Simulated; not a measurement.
# Mn2N6C6Na2, r2SCAN: a self-consistent calculation at fixed positions

Program: an electronic-structure code (development build), plane waves with its own PAW datasets. The cell is disordered. It was generated, and needn't be a real material.

## Input

Lengths are in Å, energies in eV and positions fractional. Keys for the starting density, mixing and convergence are left out.

```yaml
crystal:
  lattice:
    - [7.635751, 0.11526, -0.680133]
    - [-0.76277, 6.588066, -1.309688]
    - [-0.538669, 0.560196, 5.370428]
  atoms:
    - { symbol: Mn, position: [0.052573, 0.235684, 0.241657] }
    - { symbol: Mn, position: [0.313207, 0.948669, 0.038806] }
    - { symbol: "N", position: [0.943823, 0.529584, 0.974582] }
    - { symbol: "N", position: [0.064899, 0.768781, 0.248221] }
    - { symbol: "N", position: [0.639461, 0.018901, 0.845517] }
    - { symbol: "N", position: [0.12923, 0.448174, 0.746417] }
    - { symbol: "N", position: [0.809792, 0.925984, 0.199572] }
    - { symbol: "N", position: [0.832677, 0.654351, 0.387017] }
    - { symbol: C, position: [0.33755, 0.304627, 0.601951] }
    - { symbol: C, position: [0.392829, 0.988746, 0.556064] }
    - { symbol: C, position: [0.105476, 0.969308, 0.588612] }
    - { symbol: C, position: [0.941881, 0.181836, 0.745435] }
    - { symbol: C, position: [0.952657, 0.870758, 0.880126] }
    - { symbol: C, position: [0.544617, 0.750081, 0.415993] }
    - { symbol: Na, position: [0.580964, 0.603462, 0.910095] }
    - { symbol: Na, position: [0.645622, 0.264538, 0.37822] }
kpoints:
  mp_grid: { grid: [3, 3, 4], shift: [0.5, 0.5, 0.0] }
magnetization:
  spin_polarized: false
scf:
  occupations: { method: gaussian, width: 0.0139 }
  lower_state_search: "off"
hamiltonian:
  pseudopotentials: { kind: paw }
  xc: r2scan
basis:
  ecutwfc: 500
```

## Result

- Free energy: -14541.9059 eV per cell, -908.8691 eV per atom (its zero depends on the PAW datasets)
- Energy extrapolated to zero smearing: -14541.9048 eV per cell
- Valence electrons: 102
- k-points at the start of the run: 19
- Spin: not polarised

Electrons near each atom are the smooth valence density's integral over a sphere (radii in Å: Mn 1.40, N 1.02, C 1.06, Na 1.40). The spheres may overlap, only waves up to 11 Å⁻¹ are summed, and the values aren't ionic charges.

| Atom | Electrons |
|---|---|
| Mn 1 | 13.63 |
| Mn 2 | 13.64 |
| N 3 | 4.18 |
| N 4 | 4.18 |
| N 5 | 4.18 |
| N 6 | 4.19 |
| N 7 | 4.18 |
| N 8 | 4.15 |
| C 9 | 3.01 |
| C 10 | 3.05 |
| C 11 | 3.02 |
| C 12 | 2.99 |
| C 13 | 2.94 |
| C 14 | 2.93 |
| Na 15 | 8.15 |
| Na 16 | 8.13 |

Long-wave Fourier components of the smooth valence density, as its integral over the cell times exp(-iG·r), in electrons:

| h k l | d, Å | Re | Im |
|---|---|---|---|
| 1 0 0 | 7.499 | 9.87 | -2.47 |
| 0 1 0 | 6.707 | 14.3 | -2.70 |
| 0 0 1 | 5.308 | 9.90 | -11.2 |
| 1 -1 0 | 5.260 | 0.42 | -2.65 |
| 1 0 -1 | 4.789 | -0.77 | 5.14 |
| 1 1 0 | 4.773 | -6.00 | -18.8 |
| 0 1 -1 | 4.373 | 10.3 | 17.2 |
| 1 0 1 | 3.985 | 2.21 | -15.4 |
| 0 1 1 | 3.979 | -0.28 | 5.58 |
| 1 1 -1 | 3.945 | 4.50 | -10.8 |
| 1 -1 -1 | 3.852 | -0.25 | -0.98 |
| 2 0 0 | 3.749 | 9.04 | -9.62 |
| 1 -1 1 | 3.630 | -5.47 | 0.31 |
| 2 -1 0 | 3.417 | 1.30 | 14.5 |

This state isn't known to be the ground state.
